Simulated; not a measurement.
# Ca2NiO4, PBE with spin-orbit coupling: a self-consistent calculation at fixed positions

Program: an electronic-structure code (development build), plane waves with its own PAW datasets. The cell is a known structure type with other elements put in, at an estimated volume. It was generated, and needn't be a real material.

## Input

Lengths are in Å, energies in eV and positions fractional. Keys for the starting density, mixing and convergence are left out.

```yaml
crystal:
  lattice:
    - [0.0, 3.7104646, 0.0]
    - [3.7104646, 0.0, 0.0]
    - [1.85523179, 1.85523179, -6.11746515]
  atoms:
    - { symbol: Ca, position: [0.14684, 0.14684, 0.70632] }
    - { symbol: Ca, position: [0.85316, 0.85316, 0.29368] }
    - { symbol: Ni, position: [0.5, 0.5, 0.0], spin: 2, spin_axis: [0.27872, 0.27872, -0.91904] }
    - { symbol: O, position: [0.5, 0.0, 0.0] }
    - { symbol: O, position: [0.0, 0.5, 0.0] }
    - { symbol: O, position: [0.3381, 0.3381, 0.3238] }
    - { symbol: O, position: [0.6619, 0.6619, 0.6762] }
kpoints:
  mp_grid: { grid: [5, 5, 3], shift: [0.0, 0.0, 0.0] }
magnetization:
  noncollinear: true
  spin_orbit: true
scf:
  occupations: { method: fermi_dirac, width: 0.0532 }
hamiltonian:
  pseudopotentials: { kind: paw_fr }
  xc: pbe
basis:
  ecutwfc: 420
```

## Result

- Free energy: -11747.3544 eV per cell, -1678.1935 eV per atom (its zero depends on the PAW datasets)
- Energy extrapolated to zero smearing: -11747.3287 eV per cell
- Valence electrons: 62
- k-points at the start of the run: 24
- Spin: spinor wavefunctions
- Total spin moment of the cell: about (0.0, 0.0, -0.7) μB

Electrons near each atom are the smooth valence density's integral over a sphere (radii in Å: Ca 1.40, Ni 1.38, O 0.95). The spheres may overlap, only waves up to 11 Å⁻¹ are summed, and the values aren't ionic charges. The spin moments are the program's own, under a smooth weight round each atom that overlaps its neighbours', so an atom can show some of a neighbour's spin and they needn't add up to the total.

| Atom | Electrons | Spin moment (x, y, z), μB |
|---|---|---|
| Ca 1 | 8.48 | 0.00, 0.00, 0.00 |
| Ca 2 | 8.48 | 0.00, 0.00, 0.00 |
| Ni 3 | 18.90 | 0.01, 0.01, -0.37 |
| O 4 | 5.68 | 0.01, 0.00, -0.19 |
| O 5 | 5.68 | 0.00, 0.01, -0.19 |
| O 6 | 5.59 | 0.00, 0.00, -0.03 |
| O 7 | 5.59 | 0.00, 0.00, -0.03 |

Long-wave Fourier components of the smooth valence density, as its integral over the cell times exp(-iG·r), in electrons:

| h k l | d, Å | Re | Im |
|---|---|---|---|
| 0 0 1 | 6.117 | 18.2 | 0.00 |
| 0 1 0 | 3.551 | -11.8 | 0.00 |
| 1 0 0 | 3.551 | -11.8 | 0.00 |
| 0 1 1 | 3.551 | -11.8 | 0.00 |
| 1 0 1 | 3.551 | -11.8 | 0.00 |
| 0 0 2 | 3.059 | 7.24 | 0.00 |
| 0 1 -1 | 2.744 | -14.0 | 0.00 |
| 1 0 -1 | 2.744 | -14.0 | 0.00 |
| 0 1 2 | 2.744 | -14.0 | 0.00 |
| 1 0 2 | 2.744 | -14.0 | 0.00 |
| 1 -1 0 | 2.624 | 22.5 | 0.00 |
| 1 1 1 | 2.624 | 22.5 | 0.00 |
| 1 1 0 | 2.411 | -1.51 | 0.00 |
| 1 -1 1 | 2.411 | -1.51 | 0.00 |

This state isn't known to be the ground state.
